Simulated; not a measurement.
# Ho2As2Pt6, a composed functional: a self-consistent calculation at fixed positions

Program: an electronic-structure code (development build), plane waves with its own PAW datasets. The cell is a slab in vacuum. It was generated, and needn't be a real material.

## Input

Lengths are in Å, energies in eV and positions fractional. Keys for the starting density, mixing and convergence are left out.

```yaml
crystal:
  lattice:
    - [4.277301, 0.0, 0.0]
    - [0.10376, 4.339451, 0.0]
    - [0.0, 0.0, 23.43786324]
  atoms:
    - { symbol: Ho, position: [0.007899, 0.978004, 0.36266105] }
    - { symbol: Ho, position: [0.022377, 0.920151, 0.54529214] }
    - { symbol: As, position: [0.521129, 0.444963, 0.45490276] }
    - { symbol: As, position: [0.563265, 0.442852, 0.63733895] }
    - { symbol: Pt, position: [0.505703, 0.521585, 0.3678169] }
    - { symbol: Pt, position: [0.504831, 0.491505, 0.54841131] }
    - { symbol: Pt, position: [0.995358, 0.45743, 0.45518374] }
    - { symbol: Pt, position: [0.028246, 0.4381, 0.63716436] }
    - { symbol: Pt, position: [0.511172, 0.9418, 0.4596071] }
    - { symbol: Pt, position: [0.547415, 0.91092, 0.62510021] }
kpoints:
  mp_grid: { grid: [4, 4, 1], shift: [0.0, 0.0, 0.0] }
magnetization:
  spin_polarized: false
scf:
  occupations: { method: fermi_dirac }
  lower_state_search: "off"
hamiltonian:
  pseudopotentials: { kind: paw }
  xc: { exchange: rpbe, correlation: pbe }
efield:
  axis: 3
  dipole_correction: true
basis:
  ecutwfc: 420
```

## Result

- Free energy: -107593.9375 eV per cell, -10759.3937 eV per atom (its zero depends on the PAW datasets)
- Energy extrapolated to zero smearing: -107593.1591 eV per cell
- Valence electrons: 180
- k-points at the start of the run: 10
- Spin: not polarised

Electrons near each atom are the smooth valence density's integral over a sphere (radii in Å: Ho 1.40, As 1.40, Pt 1.40). The spheres may overlap, only waves up to 11 Å⁻¹ are summed, and the values aren't ionic charges.

| Atom | Electrons |
|---|---|
| Ho 1 | 18.93 |
| Ho 2 | 19.16 |
| As 3 | 17.13 |
| As 4 | 16.73 |
| Pt 5 | 17.37 |
| Pt 6 | 17.74 |
| Pt 7 | 17.72 |
| Pt 8 | 17.63 |
| Pt 9 | 17.62 |
| Pt 10 | 17.60 |

Long-wave Fourier components of the smooth valence density, as its integral over the cell times exp(-iG·r), in electrons:

| h k l | d, Å | Re | Im |
|---|---|---|---|
| 0 0 1 | 23.438 | -145 | 6.10 |
| 0 0 2 | 11.719 | 63.8 | -6.88 |
| 0 0 3 | 7.813 | 12.3 | 0.88 |
| 0 0 4 | 5.859 | -42.3 | 8.56 |
| 0 0 5 | 4.688 | 23.3 | -16.0 |
| 0 1 0 | 4.340 | -21.2 | 6.54 |
| 1 0 0 | 4.276 | -17.6 | 7.07 |
| 0 1 1 | 4.267 | 18.7 | -14.5 |
| 0 1 -1 | 4.267 | 14.5 | 2.34 |
| 1 0 1 | 4.207 | 11.8 | -11.2 |
| 1 0 -1 | 4.207 | 18.8 | 0.86 |
| 0 1 2 | 4.069 | -6.51 | 12.1 |
| 0 1 -2 | 4.069 | -5.55 | -2.67 |
| 1 0 2 | 4.017 | -5.35 | 6.89 |

This state isn't known to be the ground state.
